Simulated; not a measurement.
# Mo2AlB2, a composed functional: a self-consistent calculation at fixed positions

Program: an electronic-structure code (development build), plane waves with its own PAW datasets. The cell is a crystal's, with a point defect. It was generated, and needn't be a real material.

## Input

Lengths are in Å, energies in eV and positions fractional. Keys for the starting density, mixing and convergence are left out.

```yaml
crystal:
  lattice:
    - [3.273609, -0.022562, 0.010857]
    - [1.685921, -7.127925, 0.044982]
    - [-0.010485, 0.017547, -3.12622]
  atoms:
    - { symbol: Mo, position: [0.124912, 0.809826, 0.823141] }
    - { symbol: Mo, position: [0.951703, 0.163958, 0.233736] }
    - { symbol: Al, position: [0.698932, 0.598483, 0.256051] }
    - { symbol: B, position: [0.482973, 0.066849, 0.718464] }
    - { symbol: B, position: [0.593661, 0.937042, 0.249918] }
kpoints:
  mp_grid: { grid: [4, 2, 4], shift: [0, 0, 0] }
magnetization:
  spin_polarized: false
scf:
  occupations: { method: fermi_dirac }
hamiltonian:
  pseudopotentials: { kind: paw }
  xc:
    exchange: pbe
    correlation: pbe
    exx: [{ coeff: 0.275, omega: 1.097 }, { coeff: 0.061 }]
basis:
  ecutwfc: 420
```

## Result

The hybrid ran on the mesh above. Its free energy and density were then corrected to a 6×3×6 mesh, by adding the change that a PBE run showed between the two meshes.

- Free energy: -10765.5614 eV per cell, -2153.1123 eV per atom (its zero depends on the PAW datasets)
- Valence electrons: 37
- k-points at the start of the run: 20
- Spin: not polarised

Electrons near each atom are the smooth valence density's integral over a sphere (radii in Å: Mo 1.40, Al 1.40, B 1.15). The spheres may overlap, only waves up to 11 Å⁻¹ are summed, and the values aren't ionic charges.

| Atom | Electrons |
|---|---|
| Mo 1 | 12.84 |
| Mo 2 | 12.68 |
| Al 3 | 2.13 |
| B 4 | 3.13 |
| B 5 | 3.26 |

Long-wave Fourier components of the smooth valence density, as the integral over the cell of the density times exp(-iG·r), in electrons:

| h k l | d, Å | Re | Im |
|---|---|---|---|
| 0 1 0 | 7.116 | 13.9 | 2.15 |
| 0 2 0 | 3.558 | -8.16 | -2.68 |
| 1 1 0 | 3.200 | 10.5 | -1.93 |
| 1 0 0 | 3.180 | 10.6 | -2.18 |
| 0 0 1 | 3.126 | 4.13 | -1.31 |
| 0 1 -1 | 2.874 | 12.3 | 3.71 |
| 0 1 1 | 2.850 | -9.53 | 1.37 |
| 1 2 0 | 2.712 | -3.13 | 0.81 |
| 1 -1 0 | 2.677 | -2.27 | 0.64 |
| 0 3 0 | 2.372 | -10.2 | -2.94 |
| 0 2 -1 | 2.361 | 5.19 | 2.48 |
| 0 2 1 | 2.336 | -9.47 | 0.21 |
| 1 1 -1 | 2.246 | 8.02 | 0.08 |
| 1 0 -1 | 2.234 | -2.94 | 0.31 |

This state isn't known to be the ground state.
